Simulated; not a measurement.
# RbW3Co, a composed functional: a self-consistent calculation at fixed positions

Program: an electronic-structure code (development build), plane waves with its own PAW datasets. The cell is a known structure type with other elements put in, at an estimated volume. It was generated, and needn't be a real material.

## Input

Lengths are in Å, energies in eV and positions fractional. Keys for the starting density, mixing and convergence are left out.

```yaml
crystal:
  lattice:
    - [4.49165664, 0.0, 0.0]
    - [0.0, 4.49165664, 0.0]
    - [0.0, 0.0, 4.49165664]
  atoms:
    - { symbol: Rb, position: [0.0, 0.0, 0.0], spin: 0.0 }
    - { symbol: W, position: [0.0, 0.5, 0.5], spin: 1.0 }
    - { symbol: W, position: [0.5, 0.0, 0.5], spin: -1.0 }
    - { symbol: W, position: [0.5, 0.5, 0.0], spin: 1.0 }
    - { symbol: Co, position: [0.5, 0.5, 0.5], spin: -3.0 }
kpoints:
  mp_grid: { grid: [4, 4, 4], shift: [0, 0, 0] }
magnetization:
  spin_polarized: true
scf:
  occupations: { method: gaussian, width: 0.0773 }
hamiltonian:
  pseudopotentials: { kind: paw }
  xc:
    exchange: pbe
    correlation: pbe
    exx: { coeff: 0.261, omega: 0.211 }
basis:
  ecutwfc: 420
```

## Result

- Free energy: -39539.0043 eV per cell, -7907.8009 eV per atom (its zero depends on the PAW datasets)
- Energy extrapolated to zero smearing: -39539.0035 eV per cell
- Valence electrons: 68
- k-points at the start of the run: 18
- Spin: collinear
- Total spin moment of the cell: about 1.5 μB

Electrons near each atom are the smooth valence density's integral over a sphere (radii in Å: Rb 1.40, W 1.40, Co 1.39). The spheres may overlap, only waves up to 11 Å⁻¹ are summed, and the values aren't ionic charges. The spin moments are the program's own, from other spheres that don't overlap.

| Atom | Electrons | Spin moment, μB |
|---|---|---|
| Rb 1 | 7.67 | 0.06 |
| W 2 | 12.46 | 0.95 |
| W 3 | 12.46 | -1.09 |
| W 4 | 12.46 | 0.95 |
| Co 5 | 18.66 | -0.05 |

Long-wave Fourier components of the smooth valence density, as its integral over the cell times exp(-iG·r), in electrons:

| h k l | d, Å | Re | Im |
|---|---|---|---|
| 0 0 1 | 4.492 | -18.9 | 0.00 |
| 0 1 0 | 4.492 | -18.9 | 0.00 |
| 1 0 0 | 4.492 | -18.9 | 0.00 |
| 0 1 1 | 3.176 | 9.72 | 0.00 |
| 0 1 -1 | 3.176 | 9.72 | 0.00 |
| 1 0 1 | 3.176 | 9.75 | 0.00 |
| 1 0 -1 | 3.176 | 9.75 | 0.00 |
| 1 1 0 | 3.176 | 9.72 | 0.00 |
| 1 -1 0 | 3.176 | 9.72 | 0.00 |
| 1 1 1 | 2.593 | 9.76 | 0.00 |
| 1 1 -1 | 2.593 | 9.76 | 0.00 |
| 1 -1 1 | 2.593 | 9.76 | 0.00 |
| 1 -1 -1 | 2.593 | 9.76 | 0.00 |
| 0 0 2 | 2.246 | 27.5 | 0.00 |

This state isn't known to be the ground state.
